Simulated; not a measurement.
# S8Tl4Au2P2, a composed functional: a self-consistent calculation at fixed positions

Program: an electronic-structure code (development build), plane waves with its own PAW datasets. The cell is a slab in vacuum. It was generated, and needn't be a real material.

## Input

Lengths are in Å, energies in eV and positions fractional. Keys for the starting density, mixing and convergence are left out.

```yaml
crystal:
  lattice:
    - [6.509824, 0.0, 0.0]
    - [-0.161654, 8.907512, 0.0]
    - [0.0, 0.0, 22.51120633]
  atoms:
    - { symbol: S, position: [0.478899, 0.222, 0.51144364] }
    - { symbol: S, position: [0.960861, 0.723414, 0.58095684] }
    - { symbol: S, position: [0.540333, 0.74322, 0.57389261] }
    - { symbol: S, position: [0.069332, 0.200591, 0.50302398] }
    - { symbol: Tl, position: [0.266786, 0.144393, 0.37758972] }
    - { symbol: Tl, position: [0.733682, 0.835018, 0.42956789] }
    - { symbol: S, position: [0.250082, 0.44267, 0.62241028] }
    - { symbol: S, position: [0.775257, 0.467439, 0.45909592] }
    - { symbol: Au, position: [0.53432, 0.958265, 0.5425807] }
    - { symbol: Au, position: [0.994774, 0.959122, 0.54931134] }
    - { symbol: P, position: [0.282607, 0.69223, 0.60939853] }
    - { symbol: P, position: [0.791921, 0.241211, 0.45295494] }
    - { symbol: Tl, position: [0.236491, 0.508526, 0.48011003] }
    - { symbol: Tl, position: [0.761052, 0.408606, 0.59807704] }
    - { symbol: S, position: [0.271623, 0.858109, 0.40796845] }
    - { symbol: S, position: [0.771309, 0.178287, 0.38605712] }
kpoints:
  mp_grid: { grid: [3, 2, 1], shift: [0.5, 0.5, 0.0] }
magnetization:
  spin_polarized: false
scf:
  occupations: { method: gaussian, width: 0.2886 }
  lower_state_search: "off"
hamiltonian:
  pseudopotentials: { kind: paw }
  xc: { exchange: r2scan, correlation: pbesol }
efield:
  axis: 3
  dipole_correction: true
  amplitude: -0.005
basis:
  ecutwfc: 500
```

## Result

- Free energy: -81035.6390 eV per cell, -5064.7274 eV per atom (its zero depends on the PAW datasets)
- Energy extrapolated to zero smearing: -81035.4919 eV per cell
- Valence electrons: 148
- k-points at the start of the run: 3
- Spin: not polarised

Electrons near each atom are the smooth valence density's integral over a sphere (radii in Å: S 1.32, Tl 1.40, Au 1.40, P 1.39). The spheres may overlap, only waves up to 11 Å⁻¹ are summed, and the values aren't ionic charges.

| Atom | Electrons |
|---|---|
| S 1 | 5.28 |
| S 2 | 5.47 |
| S 3 | 6.06 |
| S 4 | 5.45 |
| Tl 5 | 11.19 |
| Tl 6 | 11.12 |
| S 7 | 5.19 |
| S 8 | 5.50 |
| Au 9 | 18.11 |
| Au 10 | 17.93 |
| P 11 | 4.98 |
| P 12 | 6.14 |
| Tl 13 | 11.14 |
| Tl 14 | 11.14 |
| S 15 | 5.12 |
| S 16 | 6.06 |

Long-wave Fourier components of the smooth valence density, as the integral over the cell of the density times exp(-iG·r), in electrons:

| h k l | d, Å | Re | Im |
|---|---|---|---|
| 0 0 1 | 22.511 | -130 | 5.36 |
| 0 0 2 | 11.256 | 85.3 | -11.0 |
| 0 1 0 | 8.908 | 21.4 | 0.52 |
| 0 1 1 | 8.283 | -29.1 | -11.2 |
| 0 1 -1 | 8.283 | -11.2 | 7.07 |
| 0 0 3 | 7.504 | -33.8 | 16.4 |
| 0 1 2 | 6.985 | 29.8 | 14.2 |
| 0 1 -2 | 6.985 | 3.35 | -4.31 |
| 1 0 0 | 6.509 | 0.42 | 3.45 |
| 1 0 1 | 6.253 | -4.56 | -3.42 |
| 1 0 -1 | 6.253 | 3.67 | -6.01 |
| 0 1 3 | 5.739 | -22.3 | -2.94 |
| 0 1 -3 | 5.739 | 0.12 | -7.96 |
| 1 0 2 | 5.635 | 6.47 | 4.82 |

This state isn't known to be the ground state.
